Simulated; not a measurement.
# Y3Ga3Mg2Os, a composed functional: a self-consistent calculation at fixed positions

Program: an electronic-structure code (development build), plane waves with its own PAW datasets. The cell is a crystal's, with a point defect. It was generated, and needn't be a real material.

## Input

Lengths are in Å, energies in eV and positions fractional. Keys for the starting density, mixing and convergence are left out.

```yaml
crystal:
  lattice:
    - [3.547979, 6.279396, -0.025718]
    - [-3.660364, 6.344282, 0.021794]
    - [-0.028893, -0.001378, 4.397315]
  atoms:
    - { symbol: "Y", position: [0.478512, 0.461215, 0.450007] }
    - { symbol: "Y", position: [0.423668, 0.022709, 0.573508] }
    - { symbol: "Y", position: [0.986922, 0.551889, 0.494806] }
    - { symbol: Ga, position: [0.357817, 0.315281, 0.000494] }
    - { symbol: Ga, position: [0.641581, 0.647261, 0.910903] }
    - { symbol: Ga, position: [0.970909, 0.985632, 0.522246] }
    - { symbol: Mg, position: [0.22244, 0.759363, 0.02816] }
    - { symbol: Mg, position: [0.730401, 0.049481, 0.970345] }
    - { symbol: Os, position: [0.996348, 0.263643, 0.982844] }
kpoints:
  mp_grid: { grid: [2, 2, 3], shift: [0, 0, 0] }
magnetization:
  spin_polarized: false
scf:
  occupations: { method: fermi_dirac }
hamiltonian:
  pseudopotentials: { kind: paw }
  xc:
    exchange: pbe
    correlation: pbe
    exx: [{ coeff: 0.336, omega: 0.453 }, { coeff: 0.06 }]
basis:
  ecutwfc: 420
```

## Result

The hybrid ran on the mesh above. Its free energy and density were then corrected to a 3×3×4 mesh, by adding the change that a PBE run showed between the two meshes.

- Free energy: -38141.0104 eV per cell, -4237.8900 eV per atom (its zero depends on the PAW datasets)
- Valence electrons: 108
- k-points at the start of the run: 8
- Spin: not polarised

Electrons near each atom are the smooth valence density's integral over a sphere (radii in Å: Y 1.40, Ga 1.40, Mg 1.40, Os 1.40). The spheres may overlap, only waves up to 11 Å⁻¹ are summed, and the values aren't ionic charges.

| Atom | Electrons |
|---|---|
| Y 1 | 8.97 |
| Y 2 | 8.87 |
| Y 3 | 8.83 |
| Ga 4 | 12.40 |
| Ga 5 | 12.09 |
| Ga 6 | 11.94 |
| Mg 7 | 9.06 |
| Mg 8 | 9.19 |
| Os 9 | 14.56 |

Long-wave Fourier components of the smooth valence density, as its integral over the cell times exp(-iG·r), in electrons:

| h k l | d, Å | Re | Im |
|---|---|---|---|
| 1 1 0 | 6.311 | 3.90 | 0.58 |
| 0 1 0 | 6.308 | -0.54 | -8.74 |
| 1 0 0 | 6.211 | 3.28 | -2.12 |
| 0 0 1 | 4.397 | 16.6 | 9.46 |
| 1 2 0 | 3.662 | 15.3 | 16.1 |
| 0 1 1 | 3.626 | -7.51 | -4.22 |
| 1 1 -1 | 3.609 | -8.59 | -0.84 |
| 1 0 -1 | 3.609 | 0.57 | 2.12 |
| 1 1 1 | 3.606 | 4.36 | -11.7 |
| 2 1 0 | 3.606 | 14.6 | -8.45 |
| 1 -1 0 | 3.603 | 13.1 | 7.70 |
| 0 1 -1 | 3.588 | -4.58 | -12.7 |
| 1 0 1 | 3.569 | -11.9 | -1.84 |
| 2 2 0 | 3.155 | -1.74 | 11.8 |

This state isn't known to be the ground state.
